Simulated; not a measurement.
# ReInBa2O6, r2SCAN +U: a self-consistent calculation at fixed positions

Program: an electronic-structure code (development build), plane waves with its own PAW datasets. The cell is a known structure type with other elements put in, at an estimated volume. It was generated, and needn't be a real material.

## Input

Lengths are in Å, energies in eV and positions fractional. Keys for the starting density, mixing and convergence are left out.

```yaml
crystal:
  lattice:
    - [0.0, 4.13296362, 4.13296362]
    - [4.13296362, 0.0, 4.13296362]
    - [4.13296362, 4.13296362, 0.0]
  atoms:
    - { symbol: Re, position: [0.0, 0.0, 0.0], spin: 2.0 }
    - { symbol: In, position: [0.5, 0.5, 0.5] }
    - { symbol: Ba, position: [0.25, 0.25, 0.25] }
    - { symbol: Ba, position: [0.75, 0.75, 0.75] }
    - { symbol: O, position: [0.761313696, 0.238686304, 0.238686304] }
    - { symbol: O, position: [0.238686304, 0.761313696, 0.761313696] }
    - { symbol: O, position: [0.238686304, 0.761313696, 0.238686304] }
    - { symbol: O, position: [0.761313696, 0.238686304, 0.761313696] }
    - { symbol: O, position: [0.238686304, 0.238686304, 0.761313696] }
    - { symbol: O, position: [0.761313696, 0.761313696, 0.238686304] }
kpoints:
  mp_grid: { grid: [4, 4, 4], shift: [0.0, 0.0, 0.0] }
magnetization:
  spin_polarized: true
scf:
  occupations: { method: fermi_dirac, width: 0.04 }
hamiltonian:
  pseudopotentials: { kind: paw }
  xc: r2scan
  hubbard:
    sites: [{ species: Re, l: d, u_eff: 2.82 }]
    projectors: all-electron-ortho-atomic
basis:
  ecutwfc: 500
```

## Result

- Free energy: -31838.6330 eV per cell, -3183.8633 eV per atom (its zero depends on the PAW datasets)
- Energy extrapolated to zero smearing: -31838.6330 eV per cell
- Valence electrons: 84
- k-points at the start of the run: 36 (the crystal's symmetry wasn't imposed)
- Spin: collinear
- Total spin moment of the cell: about 2.0 μB

Electrons near each atom are the smooth valence density's integral over a sphere (radii in Å: Re 1.40, In 1.40, Ba 1.40, O 0.95). The spheres may overlap, only waves up to 11 Å⁻¹ are summed, and the values aren't ionic charges. The spin moments are the program's own, from other spheres that don't overlap.

| Atom | Electrons | Spin moment, μB |
|---|---|---|
| Re 1 | 14.21 | 0.97 |
| In 2 | 11.61 | 0.00 |
| Ba 3 | 7.37 | 0.01 |
| Ba 4 | 7.37 | 0.01 |
| O 5 | 5.76 | 0.04 |
| O 6 | 5.76 | 0.04 |
| O 7 | 5.76 | 0.04 |
| O 8 | 5.76 | 0.04 |
| O 9 | 5.76 | 0.04 |
| O 10 | 5.76 | 0.04 |

Eigenvalues of the Hubbard occupation matrices (spin up; spin down):

- Re 1 5d: 0.40 0.40 0.41 0.98 0.98; 0.26 0.26 0.31 0.38 0.38

Long-wave Fourier components of the smooth valence density, as the integral over the cell of the density times exp(-iG·r), in electrons:

| h k l | d, Å | Re | Im |
|---|---|---|---|
| 0 0 1 | 4.772 | 3.61 | 0.00 |
| 0 1 0 | 4.772 | 3.59 | 0.00 |
| 1 0 0 | 4.772 | 3.59 | 0.00 |
| 1 1 1 | 4.772 | 3.59 | 0.00 |
| 0 1 1 | 4.133 | 19.5 | 0.00 |
| 1 0 1 | 4.133 | 19.5 | 0.00 |
| 1 1 0 | 4.133 | 19.5 | 0.00 |
| 1 2 1 | 2.922 | 12.8 | 0.00 |
| 2 1 1 | 2.922 | 12.8 | 0.00 |
| 0 1 -1 | 2.922 | 12.9 | 0.00 |
| 1 0 -1 | 2.922 | 12.9 | 0.00 |
| 1 1 2 | 2.922 | 12.9 | 0.00 |
| 1 -1 0 | 2.922 | 12.8 | 0.00 |
| 0 1 2 | 2.492 | -0.37 | 0.00 |

This state isn't known to be the ground state.
